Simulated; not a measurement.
# Ge2Ru2F4, PBE: a self-consistent calculation at fixed positions

Program: an electronic-structure code (development build), plane waves with its own PAW datasets. The cell is a known structure type with other elements put in, then strained and with its atoms displaced. It was generated, and needn't be a real material.

## Input

Lengths are in Å, energies in eV and positions fractional. Keys for the starting density, mixing and convergence are left out.

```yaml
crystal:
  lattice:
    - [0.04423, 5.097976, -0.00093]
    - [5.192365, 0.04423, 0.012139]
    - [2.606337, 2.572019, -5.00653]
  atoms:
    - { symbol: Ge, position: [0.501487, 0.523334, 0.009901] }
    - { symbol: Ge, position: [0.24935, 0.751084, 0.508989] }
    - { symbol: Ru, position: [0.97193, 0.003227, 0.022328] }
    - { symbol: Ru, position: [0.734949, 0.275604, 0.507411] }
    - { symbol: F, position: [0.379194, 0.388881, 0.749015] }
    - { symbol: F, position: [0.663589, 0.109278, 0.241071] }
    - { symbol: F, position: [0.880953, 0.857885, 0.73041] }
    - { symbol: F, position: [0.147992, 0.635023, 0.210843] }
kpoints:
  mp_grid: { grid: [4, 4, 4], shift: [0.0, 0.5, 0.5] }
magnetization:
  spin_polarized: false
scf:
  occupations: { method: fermi_dirac }
  lower_state_search: "off"
hamiltonian:
  pseudopotentials: { kind: paw }
  xc: pbe
basis:
  ecutwfc: 420
```

## Result

- Free energy: -23568.9571 eV per cell, -2946.1196 eV per atom (its zero depends on the PAW datasets)
- Energy extrapolated to zero smearing: -23568.8177 eV per cell
- Valence electrons: 88
- k-points at the start of the run: 32
- Spin: not polarised

Electrons near each atom are the smooth valence density's integral over a sphere (radii in Å: Ge 1.40, Ru 1.40, F 0.96). The spheres may overlap, only waves up to 11 Å⁻¹ are summed, and the values aren't ionic charges.

| Atom | Electrons |
|---|---|
| Ge 1 | 12.60 |
| Ge 2 | 12.50 |
| Ru 3 | 14.99 |
| Ru 4 | 14.70 |
| F 5 | 6.70 |
| F 6 | 6.76 |
| F 7 | 6.71 |
| F 8 | 6.72 |

Long-wave Fourier components of the smooth valence density, as its integral over the cell times exp(-iG·r), in electrons:

| h k l | d, Å | Re | Im |
|---|---|---|---|
| 0 0 1 | 5.012 | 0.93 | -1.14 |
| 0 1 0 | 4.619 | -0.82 | 1.93 |
| 0 1 1 | 4.601 | 1.84 | -0.07 |
| 1 0 1 | 4.545 | 3.13 | -1.64 |
| 1 0 0 | 4.543 | 0.31 | 3.79 |
| 1 1 1 | 3.669 | -0.07 | -1.00 |
| 1 -1 0 | 3.606 | 0.38 | 2.56 |
| 1 1 0 | 2.965 | 39.8 | 20.4 |
| 1 1 2 | 2.956 | 39.7 | -27.1 |
| 1 -1 1 | 2.932 | 37.8 | 23.6 |
| 1 -1 -1 | 2.922 | 31.8 | -11.8 |
| 0 1 -1 | 2.816 | 0.42 | 3.32 |
| 0 1 2 | 2.804 | 0.84 | -0.32 |
| 1 0 2 | 2.795 | -1.81 | -2.55 |

This state isn't known to be the ground state.
